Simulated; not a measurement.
# TeLa, PBE with spin-orbit coupling: a self-consistent calculation at fixed positions

Program: an electronic-structure code (development build), plane waves with its own PAW datasets. The cell is a known structure type with other elements put in, at an estimated volume. It was generated, and needn't be a real material.

## Input

Lengths are in Å, energies in eV and positions fractional. Keys for the starting density, mixing and convergence are left out.

```yaml
crystal:
  lattice:
    - [0.0, 3.193872, 3.193872]
    - [3.193872, 0.0, 3.193872]
    - [3.193872, 3.193872, 0.0]
  atoms:
    - { symbol: Te, position: [0.5, 0.5, 0.5] }
    - { symbol: La, position: [0.0, 0.0, 0.0] }
kpoints:
  mp_grid: { grid: [5, 5, 5], shift: [0.0, 0.0, 0.0] }
magnetization:
  noncollinear: true
  spin_orbit: true
scf:
  occupations: { method: fermi_dirac }
hamiltonian:
  pseudopotentials: { kind: paw_fr }
  xc: pbe
basis:
  ecutwfc: 420
```

## Result

- Free energy: -13241.2676 eV per cell, -6620.6338 eV per atom (its zero depends on the PAW datasets)
- Energy extrapolated to zero smearing: -13241.2455 eV per cell
- Valence electrons: 27
- k-points at the start of the run: 10
- Spin: spinor wavefunctions, with every site's spin moment under 0.01 μB

Electrons near each atom are the smooth valence density's integral over a sphere (radii in Å: Te 1.40, La 1.40). The spheres may overlap, only waves up to 11 Å⁻¹ are summed, and the values aren't ionic charges.

| Atom | Electrons |
|---|---|
| Te 1 | 14.29 |
| La 2 | 8.23 |

Long-wave Fourier components of the smooth valence density, as its integral over the cell times exp(-iG·r), in electrons:

| h k l | d, Å | Re | Im |
|---|---|---|---|
| 0 0 1 | 3.688 | -5.66 | 0.00 |
| 0 1 0 | 3.688 | -5.66 | 0.00 |
| 1 0 0 | 3.688 | -5.66 | 0.00 |
| 1 1 1 | 3.688 | -5.66 | 0.00 |
| 0 1 1 | 3.194 | 14.3 | 0.00 |
| 1 0 1 | 3.194 | 14.3 | 0.00 |
| 1 1 0 | 3.194 | 14.3 | 0.00 |
| 0 1 -1 | 2.258 | 9.12 | 0.00 |
| 1 0 -1 | 2.258 | 9.12 | 0.00 |
| 1 1 2 | 2.258 | 9.12 | 0.00 |
| 1 2 1 | 2.258 | 9.12 | 0.00 |
| 1 -1 0 | 2.258 | 9.12 | 0.00 |
| 2 1 1 | 2.258 | 9.12 | 0.00 |
| 0 1 2 | 1.926 | -4.38 | 0.00 |

This state isn't known to be the ground state.
